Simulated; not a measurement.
# PbPd2Y, a composed functional: a self-consistent calculation at fixed positions

Program: an electronic-structure code (development build), plane waves with its own PAW datasets. The cell matches entry 1523930 of the Crystallography Open Database, at 1.012 times its volume per atom.

## Input

Lengths are in Å, energies in eV and positions fractional. Keys for the starting density, mixing and convergence are left out.

```yaml
crystal:
  lattice:
    - [0.0, 3.406037, 3.406037]
    - [3.406037, 0.0, 3.406037]
    - [3.406037, 3.406037, 0.0]
  atoms:
    - { symbol: Pb, position: [0.0, 0.0, 0.0] }
    - { symbol: Pd, position: [0.25, 0.25, 0.25], spin: 1.0 }
    - { symbol: Pd, position: [0.75, 0.75, 0.75], spin: 1.0 }
    - { symbol: "Y", position: [0.5, 0.5, 0.5] }
kpoints:
  mp_grid: { grid: [3, 3, 3], shift: [0, 0, 0] }
magnetization:
  spin_polarized: true
scf:
  occupations: { method: fermi_dirac }
hamiltonian:
  pseudopotentials: { kind: paw }
  xc:
    exchange: pbe
    correlation: pbe
    exx: { coeff: 0.291, omega: 0.116 }
basis:
  ecutwfc: 420
```

## Result

The hybrid ran on the mesh above. Its free energy and density were then corrected to a 5×5×5 mesh, by adding the change that a PBE run showed between the two meshes.

- Free energy: -29717.2134 eV per cell, -7429.3034 eV per atom (its zero depends on the PAW datasets)
- Valence electrons: 61
- k-points at the start of the run: 4
- Spin: collinear
- Total spin moment of the cell: about -0.3 μB

Electrons near each atom are the smooth valence density's integral over a sphere (radii in Å: Pb 1.40, Pd 1.40, Y 1.40). The spheres may overlap, only waves up to 11 Å⁻¹ are summed, and the values aren't ionic charges. The spin moments are the program's own, from other spheres that don't overlap.

| Atom | Electrons | Spin moment, μB |
|---|---|---|
| Pb 1 | 12.17 | -0.04 |
| Pd 2 | 17.37 | -0.06 |
| Pd 3 | 17.37 | -0.06 |
| Y 4 | 8.84 | -0.07 |

Long-wave Fourier components of the smooth valence density, as its integral over the cell times exp(-iG·r), in electrons:

| h k l | d, Å | Re | Im |
|---|---|---|---|
| 1 1 1 | 3.933 | 2.73 | 0.00 |
| 0 0 1 | 3.933 | 2.73 | 0.00 |
| 0 1 0 | 3.933 | 2.73 | 0.00 |
| 1 0 0 | 3.933 | 2.73 | 0.00 |
| 0 1 1 | 3.406 | -11.3 | 0.00 |
| 1 0 1 | 3.406 | -11.3 | 0.00 |
| 1 1 0 | 3.406 | -11.3 | 0.00 |
| 0 1 -1 | 2.408 | 28.5 | 0.00 |
| 1 0 -1 | 2.408 | 28.5 | 0.00 |
| 1 1 2 | 2.408 | 28.5 | 0.00 |
| 1 2 1 | 2.408 | 28.5 | 0.00 |
| 1 -1 0 | 2.408 | 28.5 | 0.00 |
| 2 1 1 | 2.408 | 28.5 | 0.00 |
| 0 2 1 | 2.054 | 1.48 | 0.00 |

This state isn't known to be the ground state.
